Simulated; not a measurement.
# Dy2TeC2, a composed functional: a self-consistent calculation at fixed positions

Program: an electronic-structure code (development build), plane waves with its own PAW datasets. The cell is a known structure type with other elements put in, then strained and with its atoms displaced. It was generated, and needn't be a real material.

## Input

Lengths are in Å, energies in eV and positions fractional. Keys for the starting density, mixing and convergence are left out.

```yaml
crystal:
  lattice:
    - [3.62729, 6.240134, 0.004215]
    - [-3.575982, 6.210512, 0.005894]
    - [-0.001199, 0.004169, 5.160403]
  atoms:
    - { symbol: Dy, position: [0.338985, 0.332788, 0.252605] }
    - { symbol: Dy, position: [0.663091, 0.66849, 0.696719] }
    - { symbol: Te, position: [0.98713, 0.007204, 0.025987] }
    - { symbol: C, position: [0.991588, 0.008422, 0.388086] }
    - { symbol: C, position: [0.990766, 0.008745, 0.611713] }
kpoints:
  mp_grid: { grid: [3, 3, 4], shift: [0.5, 0.0, 0.0] }
magnetization:
  spin_polarized: false
scf:
  occupations: { method: gaussian, width: 0.1348 }
  lower_state_search: "off"
hamiltonian:
  pseudopotentials: { kind: paw }
  xc:
    exchange: { pbe: { weight: 1.0, kappa: 0.93, mu: 0.1852 } }
    correlation: pbe
basis:
  ecutwfc: 420
```

## Result

- Free energy: -28563.9592 eV per cell, -5712.7918 eV per atom (its zero depends on the PAW datasets)
- Energy extrapolated to zero smearing: -28563.5040 eV per cell
- Valence electrons: 64
- k-points at the start of the run: 19
- Spin: not polarised

Electrons near each atom are the smooth valence density's integral over a sphere (radii in Å: Dy 1.40, Te 1.40, C 1.06). The spheres may overlap, only waves up to 11 Å⁻¹ are summed, and the values aren't ionic charges.

| Atom | Electrons |
|---|---|
| Dy 1 | 17.72 |
| Dy 2 | 17.72 |
| Te 3 | 14.45 |
| C 4 | 4.72 |
| C 5 | 4.50 |

Long-wave Fourier components of the smooth valence density, as its integral over the cell times exp(-iG·r), in electrons:

| h k l | d, Å | Re | Im |
|---|---|---|---|
| 1 0 0 | 6.257 | 2.85 | 1.65 |
| 1 1 0 | 6.225 | 4.43 | 0.69 |
| 0 1 0 | 6.213 | 3.98 | -0.95 |
| 0 0 1 | 5.160 | 2.13 | -3.00 |
| 1 0 1 | 3.982 | -15.0 | -4.53 |
| 1 0 -1 | 3.980 | 33.8 | -2.03 |
| 1 1 1 | 3.976 | 34.6 | 2.72 |
| 0 1 1 | 3.972 | -15.8 | -5.64 |
| 1 1 -1 | 3.970 | -16.0 | 6.16 |
| 0 1 -1 | 3.967 | 34.4 | -2.96 |
| 2 1 0 | 3.609 | 44.6 | 1.10 |
| 1 -1 0 | 3.602 | 44.5 | 1.89 |
| 1 2 0 | 3.583 | 44.5 | -0.80 |
| 2 0 0 | 3.129 | 2.53 | 2.24 |

This state isn't known to be the ground state.
